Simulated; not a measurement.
# FeCsF3, ωPBEh: a self-consistent calculation at fixed positions

Program: an electronic-structure code (development build), plane waves with its own PAW datasets. The cell is a known structure type with other elements put in, then strained and with its atoms displaced. It was generated, and needn't be a real material.

## Input

Lengths are in Å, energies in eV and positions fractional. Keys for the starting density, mixing and convergence are left out.

```yaml
crystal:
  lattice:
    - [4.066393, 0.034899, -0.014318]
    - [0.034899, 4.276583, -0.077622]
    - [-0.014318, -0.077622, 4.135043]
  atoms:
    - { symbol: Fe, position: [0.016163, 0.977935, 0.013061], spin: 4.0 }
    - { symbol: Cs, position: [0.537856, 0.514392, 0.464395] }
    - { symbol: F, position: [0.472082, 0.989662, 0.017554] }
    - { symbol: F, position: [0.993323, 0.511697, 0.019392] }
    - { symbol: F, position: [0.981493, 0.987405, 0.496335] }
kpoints:
  mp_grid: { grid: [5, 4, 4], shift: [0, 0, 0] }
magnetization:
  spin_polarized: true
scf:
  occupations: { method: fermi_dirac, width: 0.1226 }
hamiltonian:
  pseudopotentials: { kind: paw }
  xc: wpbeh
basis:
  ecutwfc: 420
```

## Result

- Free energy: -12580.9770 eV per cell, -2516.1954 eV per atom (its zero depends on the PAW datasets)
- Energy extrapolated to zero smearing: -12580.9770 eV per cell
- Valence electrons: 46
- k-points at the start of the run: 42
- Spin: collinear
- Total spin moment of the cell: about 4.0 μB

Electrons near each atom are the smooth valence density's integral over a sphere (radii in Å: Fe 1.40, Cs 1.40, F 0.96). The spheres may overlap, only waves up to 11 Å⁻¹ are summed, and the values aren't ionic charges. The spin moments are the program's own, from other spheres that don't overlap.

| Atom | Electrons | Spin moment, μB |
|---|---|---|
| Fe 1 | 15.56 | 3.31 |
| Cs 2 | 6.77 | 0.00 |
| F 3 | 6.80 | 0.08 |
| F 4 | 6.78 | 0.05 |
| F 5 | 6.78 | 0.06 |

Long-wave Fourier components of the smooth valence density, as its integral over the cell times exp(-iG·r), in electrons:

| h k l | d, Å | Re | Im |
|---|---|---|---|
| 0 1 0 | 4.274 | 14.1 | 3.64 |
| 0 0 1 | 4.133 | 14.2 | -3.73 |
| 1 0 0 | 4.066 | 14.4 | -0.30 |
| 0 1 -1 | 3.027 | 8.28 | 1.95 |
| 1 1 0 | 2.970 | 8.61 | -0.59 |
| 1 -1 0 | 2.922 | 8.22 | -4.11 |
| 0 1 1 | 2.918 | 8.52 | 1.26 |
| 1 0 -1 | 2.908 | 8.40 | -2.63 |
| 1 0 1 | 2.889 | 8.28 | -3.62 |
| 1 1 -1 | 2.448 | -5.69 | -0.85 |
| 1 -1 1 | 2.409 | -6.64 | -3.54 |
| 1 1 1 | 2.378 | -5.77 | -1.21 |
| 1 -1 -1 | 2.363 | -5.70 | -3.22 |
| 0 2 0 | 2.137 | 22.3 | 2.88 |

This state isn't known to be the ground state. A hybrid can settle in a wrong state on a partly filled d or f shell, so these values are doubtful.
